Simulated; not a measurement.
# N8Mo8, revPBE: a self-consistent calculation at fixed positions

Program: an electronic-structure code (development build), plane waves with its own PAW datasets. The cell is strained, with displaced atoms. It was generated, and needn't be a real material.

## Input

Lengths are in Å, energies in eV and positions fractional. Keys for the starting density, mixing and convergence are left out.

```yaml
crystal:
  lattice:
    - [5.754434, 0.002919, -0.029029]
    - [2.87974, 4.971343, -0.015478]
    - [-0.028434, -0.00109, 5.648223]
  atoms:
    - { symbol: "N", position: [0.699824, 0.667441, 0.817998] }
    - { symbol: "N", position: [0.342905, 0.33708, 0.317872] }
    - { symbol: Mo, position: [0.980089, 0.017121, 0.589646] }
    - { symbol: Mo, position: [0.006925, 0.000805, 0.046066] }
    - { symbol: Mo, position: [0.968501, 0.513611, 0.5352] }
    - { symbol: Mo, position: [0.482686, 0.512996, 0.018379] }
    - { symbol: Mo, position: [0.474405, 0.004227, 0.583693] }
    - { symbol: Mo, position: [0.029389, 0.512029, 0.041814] }
    - { symbol: Mo, position: [0.499888, 0.52689, 0.54236] }
    - { symbol: Mo, position: [0.473672, 0.992749, 0.086882] }
    - { symbol: "N", position: [0.382088, 0.817206, 0.311112] }
    - { symbol: "N", position: [0.172257, 0.168941, 0.819232] }
    - { symbol: "N", position: [0.817824, 0.335935, 0.323359] }
    - { symbol: "N", position: [0.699382, 0.116784, 0.814005] }
    - { symbol: "N", position: [0.835854, 0.824075, 0.280504] }
    - { symbol: "N", position: [0.159434, 0.680317, 0.806966] }
kpoints:
  mp_grid: { grid: [4, 4, 3], shift: [0.5, 0.5, 0.0] }
magnetization:
  spin_polarized: false
scf:
  occupations: { method: fermi_dirac, width: 0.0416 }
  lower_state_search: "off"
hamiltonian:
  pseudopotentials: { kind: paw }
  xc: revpbe
basis:
  ecutwfc: 420
```

## Result

- Free energy: -42770.7712 eV per cell, -2673.1732 eV per atom (its zero depends on the PAW datasets)
- Energy extrapolated to zero smearing: -42770.7467 eV per cell
- Valence electrons: 152
- k-points at the start of the run: 24
- Spin: not polarised

Electrons near each atom are the smooth valence density's integral over a sphere (radii in Å: N 1.02, Mo 1.40). The spheres may overlap, only waves up to 11 Å⁻¹ are summed, and the values aren't ionic charges.

| Atom | Electrons |
|---|---|
| N 1 | 5.07 |
| N 2 | 4.97 |
| Mo 3 | 13.38 |
| Mo 4 | 13.33 |
| Mo 5 | 13.23 |
| Mo 6 | 13.17 |
| Mo 7 | 13.27 |
| Mo 8 | 13.41 |
| Mo 9 | 13.37 |
| Mo 10 | 13.49 |
| N 11 | 5.23 |
| N 12 | 5.14 |
| N 13 | 5.03 |
| N 14 | 5.13 |
| N 15 | 5.02 |
| N 16 | 5.21 |

Long-wave Fourier components of the smooth valence density, as the integral over the cell of the density times exp(-iG·r), in electrons:

| h k l | d, Å | Re | Im |
|---|---|---|---|
| 0 0 1 | 5.648 | 2.09 | 3.74 |
| 1 1 0 | 4.982 | -0.87 | -3.43 |
| 1 0 0 | 4.978 | -0.03 | -1.88 |
| 0 1 0 | 4.970 | 0.77 | 4.93 |
| 1 1 -1 | 3.753 | 0.91 | 1.09 |
| 1 0 -1 | 3.750 | 3.66 | -8.80 |
| 0 1 -1 | 3.732 | 1.74 | -1.11 |
| 0 1 1 | 3.730 | 2.38 | 4.32 |
| 1 1 1 | 3.720 | 1.14 | 8.37 |
| 1 0 1 | 3.719 | 1.03 | -2.19 |
| 2 1 0 | 2.877 | 0.35 | 7.37 |
| 1 2 0 | 2.873 | -0.09 | -3.12 |
| 1 -1 0 | 2.870 | 0.75 | 1.59 |
| 0 0 2 | 2.824 | 24.1 | -17.5 |

This state isn't known to be the ground state.
